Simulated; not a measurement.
# O10Ge4Ca2, LDA: a self-consistent calculation at fixed positions

Program: an electronic-structure code (development build), plane waves with its own PAW datasets. The cell is strained, with displaced atoms. It was generated, and needn't be a real material.

## Input

Lengths are in Å, energies in eV and positions fractional. Keys for the starting density, mixing and convergence are left out.

```yaml
crystal:
  lattice:
    - [5.337301, -0.002172, -0.002686]
    - [-1.573538, 5.209964, 0.002435]
    - [-1.413123, -2.239475, 6.223731]
  atoms:
    - { symbol: O, position: [0.072397, 0.675318, 0.38629] }
    - { symbol: Ge, position: [0.988122, 0.007103, 0.999783] }
    - { symbol: Ge, position: [0.668167, 0.298075, 0.744385] }
    - { symbol: O, position: [0.291846, 0.881903, 0.091446] }
    - { symbol: O, position: [0.245098, 0.348345, 0.077491] }
    - { symbol: Ca, position: [0.328954, 0.676259, 0.743477] }
    - { symbol: O, position: [0.700992, 0.099365, 0.909484] }
    - { symbol: Ge, position: [0.006006, 0.020124, 0.508825] }
    - { symbol: Ca, position: [0.641611, 0.309225, 0.264389] }
    - { symbol: O, position: [0.618094, 0.750418, 0.43742] }
    - { symbol: O, position: [0.390412, 0.237608, 0.575991] }
    - { symbol: O, position: [0.917276, 0.05333, 0.254987] }
    - { symbol: O, position: [0.743177, 0.644405, 0.913813] }
    - { symbol: Ge, position: [0.299272, 0.666492, 0.243422] }
    - { symbol: O, position: [0.079041, 0.940952, 0.768942] }
    - { symbol: O, position: [0.931253, 0.299099, 0.618266] }
kpoints:
  mp_grid: { grid: [4, 4, 3], shift: [0.5, 0.5, 0.0] }
magnetization:
  spin_polarized: false
scf:
  occupations: { method: methfessel_paxton, width: 0.0974 }
  lower_state_search: "off"
hamiltonian:
  pseudopotentials: { kind: paw }
  xc: lda
basis:
  ecutwfc: 420
```

## Result

- Free energy: -25968.8049 eV per cell, -1623.0503 eV per atom (its zero depends on the PAW datasets)
- Energy extrapolated to zero smearing: -25968.8049 eV per cell
- Valence electrons: 136
- k-points at the start of the run: 24
- Spin: not polarised

Electrons near each atom are the smooth valence density's integral over a sphere (radii in Å: O 0.95, Ge 1.40, Ca 1.40). The spheres may overlap, only waves up to 11 Å⁻¹ are summed, and the values aren't ionic charges.

| Atom | Electrons |
|---|---|
| O 1 | 5.81 |
| Ge 2 | 15.36 |
| Ge 3 | 15.57 |
| O 4 | 5.80 |
| O 5 | 5.86 |
| Ca 6 | 8.69 |
| O 7 | 5.84 |
| Ge 8 | 14.84 |
| Ca 9 | 8.64 |
| O 10 | 5.73 |
| O 11 | 5.97 |
| O 12 | 5.85 |
| O 13 | 5.75 |
| Ge 14 | 15.36 |
| O 15 | 5.85 |
| O 16 | 5.89 |

Long-wave Fourier components of the smooth valence density, as its integral over the cell times exp(-iG·r), in electrons:

| h k l | d, Å | Re | Im |
|---|---|---|---|
| 0 0 1 | 6.224 | 0.23 | 1.45 |
| 0 1 0 | 4.902 | 16.2 | -2.90 |
| 1 0 0 | 4.863 | 13.5 | -1.15 |
| 0 1 -1 | 4.701 | -9.16 | -0.41 |
| 1 0 -1 | 4.571 | 12.6 | 0.31 |
| 1 -1 0 | 4.326 | 4.94 | 2.78 |
| 1 -1 1 | 3.596 | 11.1 | 1.41 |
| 1 -1 -1 | 3.509 | -9.87 | 0.17 |
| 1 0 1 | 3.365 | -14.6 | -1.34 |
| 0 1 1 | 3.341 | 17.5 | 4.66 |
| 1 1 -1 | 3.199 | -3.26 | 1.01 |
| 0 1 -2 | 3.154 | 38.6 | 0.06 |
| 0 0 2 | 3.112 | -5.31 | -0.84 |
| 1 0 -2 | 3.085 | 38.1 | 1.30 |

This state isn't known to be the ground state.
